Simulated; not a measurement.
# Ge4Ru4Yb2, PBE: a self-consistent calculation at fixed positions

Program: an electronic-structure code (development build), plane waves with its own PAW datasets. The cell is a crystal's, with a point defect. It was generated, and needn't be a real material.

## Input

Lengths are in Å, energies in eV and positions fractional. Keys for the starting density, mixing and convergence are left out.

```yaml
crystal:
  lattice:
    - [-2.065554, 6.541337, 4.902417]
    - [4.010726, -0.126131, 0.111075]
    - [1.813291, 2.095978, -4.901927]
  atoms:
    - { symbol: Ge, position: [0.177515, 0.375283, 0.406992] }
    - { symbol: Ru, position: [0.703294, 0.391029, 0.920485], spin: 2.0 }
    - { symbol: Ge, position: [0.330095, 0.664505, 0.036804] }
    - { symbol: Ge, position: [0.804176, 0.629244, 0.484176] }
    - { symbol: Ge, position: [0.407539, 0.230877, 0.876196] }
    - { symbol: Ru, position: [0.904851, 0.242576, 0.354001], spin: 2.0 }
    - { symbol: Ru, position: [0.138577, 0.700091, 0.622273], spin: 2.0 }
    - { symbol: Ru, position: [0.653682, 0.812711, 0.083942], spin: 2.0 }
    - { symbol: Yb, position: [0.02609, 0.996713, 0.012549], spin: 1.0 }
    - { symbol: Yb, position: [0.515819, 0.971128, 0.508173], spin: 1.0 }
kpoints:
  mp_grid: { grid: [3, 5, 4], shift: [0.0, 0.0, 0.5] }
magnetization:
  spin_polarized: true
scf:
  occupations: { method: methfessel_paxton, width: 0.0824 }
hamiltonian:
  pseudopotentials: { kind: paw }
  xc: pbe
basis:
  ecutwfc: 420
```

## Result

- Free energy: -68283.5275 eV per cell, -6828.3527 eV per atom (its zero depends on the PAW datasets)
- Energy extrapolated to zero smearing: -68283.5275 eV per cell
- Valence electrons: 168
- k-points at the start of the run: 30
- Spin: collinear, with every site's spin moment under 0.01 μB

Electrons near each atom are the smooth valence density's integral over a sphere (radii in Å: Ge 1.40, Ru 1.40, Yb 1.40). The spheres may overlap, only waves up to 11 Å⁻¹ are summed, and the values aren't ionic charges.

| Atom | Electrons |
|---|---|
| Ge 1 | 13.87 |
| Ru 2 | 15.74 |
| Ge 3 | 13.51 |
| Ge 4 | 13.64 |
| Ge 5 | 13.42 |
| Ru 6 | 15.69 |
| Ru 7 | 15.51 |
| Ru 8 | 15.83 |
| Yb 9 | 22.09 |
| Yb 10 | 22.09 |

Long-wave Fourier components of the smooth valence density, as its integral over the cell times exp(-iG·r), in electrons:

| h k l | d, Å | Re | Im |
|---|---|---|---|
| 1 0 0 | 7.915 | 1.80 | 3.83 |
| 0 0 1 | 5.236 | 3.67 | -4.36 |
| 1 0 -1 | 4.952 | -12.6 | 13.1 |
| 2 0 0 | 3.958 | 7.73 | -10.4 |
| 1 0 1 | 3.950 | 5.76 | -11.5 |
| 0 1 0 | 3.781 | 9.68 | 5.32 |
| 1 -1 0 | 3.686 | -6.66 | 6.50 |
| 1 -1 -1 | 3.643 | 5.03 | -1.03 |
| 2 0 -1 | 3.604 | -6.79 | -0.18 |
| 0 1 1 | 3.464 | 6.01 | -3.61 |
| 1 1 0 | 3.191 | -5.13 | -4.02 |
| 2 -1 -1 | 3.173 | 0.37 | -1.00 |
| 2 -1 0 | 3.026 | 33.8 | 3.36 |
| 1 1 1 | 2.848 | 30.6 | 2.91 |

This state isn't known to be the ground state.
